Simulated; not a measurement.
# Te2Cu2Lu7, r2SCAN: a self-consistent calculation at fixed positions

Program: an electronic-structure code (development build), plane waves with its own PAW datasets. The cell is a known structure type with other elements put in, at an estimated volume. It was generated, and needn't be a real material.

## Input

Lengths are in Å, energies in eV and positions fractional. Keys for the starting density, mixing and convergence are left out.

```yaml
crystal:
  lattice:
    - [-1.917775, 7.579854, 4.711156]
    - [3.835549, 0.0, 0.0]
    - [1.917775, 7.579854, -4.711156]
  atoms:
    - { symbol: Te, position: [0.3389, 0.3389, 0.6611] }
    - { symbol: Cu, position: [0.3048, 0.0684, 0.168] }
    - { symbol: Cu, position: [0.832, 0.0684, 0.6952] }
    - { symbol: Te, position: [0.7335, 0.2335, 0.2665] }
    - { symbol: Lu, position: [0.0855, 0.7312, 0.6231] }
    - { symbol: Lu, position: [0.3769, 0.7312, 0.9145] }
    - { symbol: Lu, position: [0.0, 0.0, 0.0] }
    - { symbol: Lu, position: [0.716, 0.5823, 0.5514] }
    - { symbol: Lu, position: [0.4486, 0.5823, 0.284] }
    - { symbol: Lu, position: [0.6907, 0.376, 0.9387] }
    - { symbol: Lu, position: [0.0613, 0.376, 0.3093] }
kpoints:
  mp_grid: { grid: [3, 5, 3], shift: [0.5, 0.5, 0.5] }
magnetization:
  spin_polarized: false
scf:
  occupations: { method: gaussian, width: 0.1307 }
  lower_state_search: "off"
hamiltonian:
  pseudopotentials: { kind: paw }
  xc: r2scan
basis:
  ecutwfc: 500
```

## Result

- Free energy: -130464.8530 eV per cell, -11860.4412 eV per atom (its zero depends on the PAW datasets)
- Energy extrapolated to zero smearing: -130464.8196 eV per cell
- Valence electrons: 245
- k-points at the start of the run: 16
- Spin: not polarised

Electrons near each atom are the smooth valence density's integral over a sphere (radii in Å: Te 1.40, Cu 1.40, Lu 1.40). The spheres may overlap, only waves up to 11 Å⁻¹ are summed, and the values aren't ionic charges.

| Atom | Electrons |
|---|---|
| Te 1 | 14.33 |
| Cu 2 | 18.69 |
| Cu 3 | 18.69 |
| Te 4 | 14.30 |
| Lu 5 | 22.80 |
| Lu 6 | 22.80 |
| Lu 7 | 22.75 |
| Lu 8 | 22.86 |
| Lu 9 | 22.86 |
| Lu 10 | 22.86 |
| Lu 11 | 22.86 |

Long-wave Fourier components of the smooth valence density, as its integral over the cell times exp(-iG·r), in electrons:

| h k l | d, Å | Re | Im |
|---|---|---|---|
| 0 0 1 | 8.002 | 6.39 | -0.96 |
| 1 0 0 | 8.002 | 6.39 | 0.96 |
| 1 0 1 | 7.580 | -32.6 | 0.00 |
| 1 0 -1 | 4.711 | 6.53 | -20.9 |
| 1 0 2 | 4.453 | 2.13 | 0.72 |
| 2 0 1 | 4.453 | 2.13 | -0.72 |
| 0 0 2 | 4.001 | -10.2 | -11.3 |
| 2 0 0 | 4.001 | -10.2 | 11.3 |
| 2 0 2 | 3.790 | -1.33 | 0.00 |
| 0 1 1 | 3.718 | 8.91 | 0.00 |
| 1 -1 0 | 3.718 | 8.91 | 0.00 |
| 0 1 0 | 3.553 | -21.1 | -3.27 |
| 1 -1 -1 | 3.553 | -21.1 | -3.28 |
| 0 1 2 | 3.217 | 8.41 | -0.14 |

This state isn't known to be the ground state.
